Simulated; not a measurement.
# Nd4Pb2Zn10, PBE: a self-consistent calculation at fixed positions

Program: an electronic-structure code (development build), plane waves with its own PAW datasets. The cell is disordered. It was generated, and needn't be a real material.

## Input

Lengths are in Å, energies in eV and positions fractional. Keys for the starting density, mixing and convergence are left out.

```yaml
crystal:
  lattice:
    - [6.192415, -0.023545, -0.627305]
    - [-2.512178, 8.098693, 0.964353]
    - [1.236355, 1.293219, 7.394582]
  atoms:
    - { symbol: Nd, position: [0.568515, 0.440527, 0.518997] }
    - { symbol: Nd, position: [0.579842, 0.883582, 0.400891] }
    - { symbol: Nd, position: [0.30599, 0.606778, 0.810361] }
    - { symbol: Nd, position: [0.100087, 0.221232, 0.334266] }
    - { symbol: Pb, position: [0.97573, 0.597745, 0.141473] }
    - { symbol: Pb, position: [0.820164, 0.124243, 0.017752] }
    - { symbol: Zn, position: [0.87432, 0.848756, 0.897702] }
    - { symbol: Zn, position: [0.532585, 0.497799, 0.125802] }
    - { symbol: Zn, position: [0.349074, 0.027258, 0.64811] }
    - { symbol: Zn, position: [0.485026, 0.833266, 0.043564] }
    - { symbol: Zn, position: [0.751965, 0.06685, 0.679274] }
    - { symbol: Zn, position: [0.132688, 0.200086, 0.734871] }
    - { symbol: Zn, position: [0.384888, 0.271571, 0.963427] }
    - { symbol: Zn, position: [0.053052, 0.656492, 0.491688] }
    - { symbol: Zn, position: [0.030911, 0.892338, 0.224257] }
    - { symbol: Zn, position: [0.804432, 0.429698, 0.851482] }
kpoints:
  mp_grid: { grid: [3, 3, 3], shift: [0.5, 0.0, 0.0] }
magnetization:
  spin_polarized: false
scf:
  occupations: { method: fermi_dirac }
  lower_state_search: "off"
hamiltonian:
  pseudopotentials: { kind: paw }
  xc: pbe
basis:
  ecutwfc: 420
```

## Result

- Free energy: -86318.4932 eV per cell, -5394.9058 eV per atom (its zero depends on the PAW datasets)
- Energy extrapolated to zero smearing: -86317.2227 eV per cell
- Valence electrons: 204
- k-points at the start of the run: 14
- Spin: not polarised

Electrons near each atom are the smooth valence density's integral over a sphere (radii in Å: Nd 1.40, Pb 1.40, Zn 1.40). The spheres may overlap, only waves up to 11 Å⁻¹ are summed, and the values aren't ionic charges.

| Atom | Electrons |
|---|---|
| Nd 1 | 11.57 |
| Nd 2 | 11.60 |
| Nd 3 | 11.59 |
| Nd 4 | 11.56 |
| Pb 5 | 12.23 |
| Pb 6 | 12.29 |
| Zn 7 | 11.22 |
| Zn 8 | 11.34 |
| Zn 9 | 11.22 |
| Zn 10 | 11.26 |
| Zn 11 | 11.43 |
| Zn 12 | 11.51 |
| Zn 13 | 11.30 |
| Zn 14 | 11.17 |
| Zn 15 | 11.26 |
| Zn 16 | 11.26 |

Long-wave Fourier components of the smooth valence density, as its integral over the cell times exp(-iG·r), in electrons:

| h k l | d, Å | Re | Im |
|---|---|---|---|
| 0 1 0 | 7.850 | 5.60 | -0.35 |
| 0 0 1 | 7.340 | 19.9 | 10.1 |
| 0 1 1 | 6.212 | 12.6 | 6.04 |
| 1 0 0 | 5.862 | 5.46 | 5.48 |
| 1 -1 0 | 5.684 | 10.9 | 3.33 |
| 1 0 1 | 4.935 | 2.17 | 3.96 |
| 0 1 -1 | 4.786 | -25.2 | -4.67 |
| 1 -1 -1 | 4.601 | 13.6 | 12.6 |
| 1 -1 1 | 4.395 | 2.94 | -2.35 |
| 1 0 -1 | 4.293 | -2.03 | 18.6 |
| 1 1 0 | 4.092 | 2.32 | 6.70 |
| 1 1 1 | 3.991 | 8.77 | 5.85 |
| 0 2 0 | 3.925 | 9.07 | -3.30 |
| 1 -2 0 | 3.915 | -2.19 | 52.3 |

This state isn't known to be the ground state.
